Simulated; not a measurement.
# Pt2F8, PBE: a self-consistent calculation at fixed positions

Program: an electronic-structure code (development build), plane waves with its own PAW datasets. The cell matches entry 4030430 of the Crystallography Open Database, at 0.977 times its volume per atom.

## Input

Lengths are in Å, energies in eV and positions fractional. Keys for the starting density, mixing and convergence are left out.

```yaml
crystal:
  lattice:
    - [0.0, 4.606329, 2.834053]
    - [0.0, -4.606329, 2.834053]
    - [4.758153, 0.0, -2.834053]
  atoms:
    - { symbol: Pt, position: [0.0, 0.0, 0.0] }
    - { symbol: Pt, position: [0.75, 0.25, 0.5] }
    - { symbol: F, position: [0.2787, 0.0055, 0.3182] }
    - { symbol: F, position: [0.6873, 0.9605, 0.6818] }
    - { symbol: F, position: [0.7105, 0.9373, 0.1818] }
    - { symbol: F, position: [0.7555, 0.5287, 0.8182] }
    - { symbol: F, position: [0.7701, 0.4919, 0.326] }
    - { symbol: F, position: [0.1659, 0.4441, 0.674] }
    - { symbol: F, position: [0.1941, 0.4159, 0.174] }
    - { symbol: F, position: [0.2419, 0.0201, 0.826] }
kpoints:
  mp_grid: { grid: [4, 4, 4], shift: [0.5, 0.5, 0.0] }
magnetization:
  spin_polarized: false
scf:
  occupations: { method: fermi_dirac }
  lower_state_search: "off"
hamiltonian:
  pseudopotentials: { kind: paw }
  xc: pbe
basis:
  ecutwfc: 420
```

## Result

- Free energy: -31502.6042 eV per cell, -3150.2604 eV per atom (its zero depends on the PAW datasets)
- Energy extrapolated to zero smearing: -31502.6037 eV per cell
- Valence electrons: 92
- k-points at the start of the run: 15
- Spin: not polarised

Electrons near each atom are the smooth valence density's integral over a sphere (radii in Å: Pt 1.40, F 0.96). The spheres may overlap, only waves up to 11 Å⁻¹ are summed, and the values aren't ionic charges.

| Atom | Electrons |
|---|---|
| Pt 1 | 17.81 |
| Pt 2 | 17.81 |
| F 3 | 6.71 |
| F 4 | 6.71 |
| F 5 | 6.71 |
| F 6 | 6.71 |
| F 7 | 6.75 |
| F 8 | 6.75 |
| F 9 | 6.75 |
| F 10 | 6.75 |

Long-wave Fourier components of the smooth valence density, as its integral over the cell times exp(-iG·r), in electrons:

| h k l | d, Å | Re | Im |
|---|---|---|---|
| 0 1 0 | 4.305 | 13.9 | -15.0 |
| 0 1 -1 | 4.305 | 15.0 | 13.9 |
| 1 0 0 | 4.305 | 15.0 | 13.9 |
| 1 0 -1 | 4.305 | 13.9 | -15.0 |
| 1 -1 1 | 3.309 | 26.0 | 0.00 |
| 1 -1 -1 | 3.309 | 26.0 | 0.00 |
| 0 1 1 | 2.651 | 9.22 | 9.32 |
| 0 1 -2 | 2.651 | 9.32 | -9.22 |
| 1 0 1 | 2.651 | 9.32 | -9.22 |
| 1 0 -2 | 2.651 | 9.22 | 9.32 |
| 1 -2 0 | 2.598 | 8.65 | -8.83 |
| 1 -2 1 | 2.598 | 8.83 | 8.65 |
| 2 -1 0 | 2.598 | 8.83 | -8.65 |
| 2 -1 -1 | 2.598 | 8.65 | 8.83 |

This state isn't known to be the ground state.
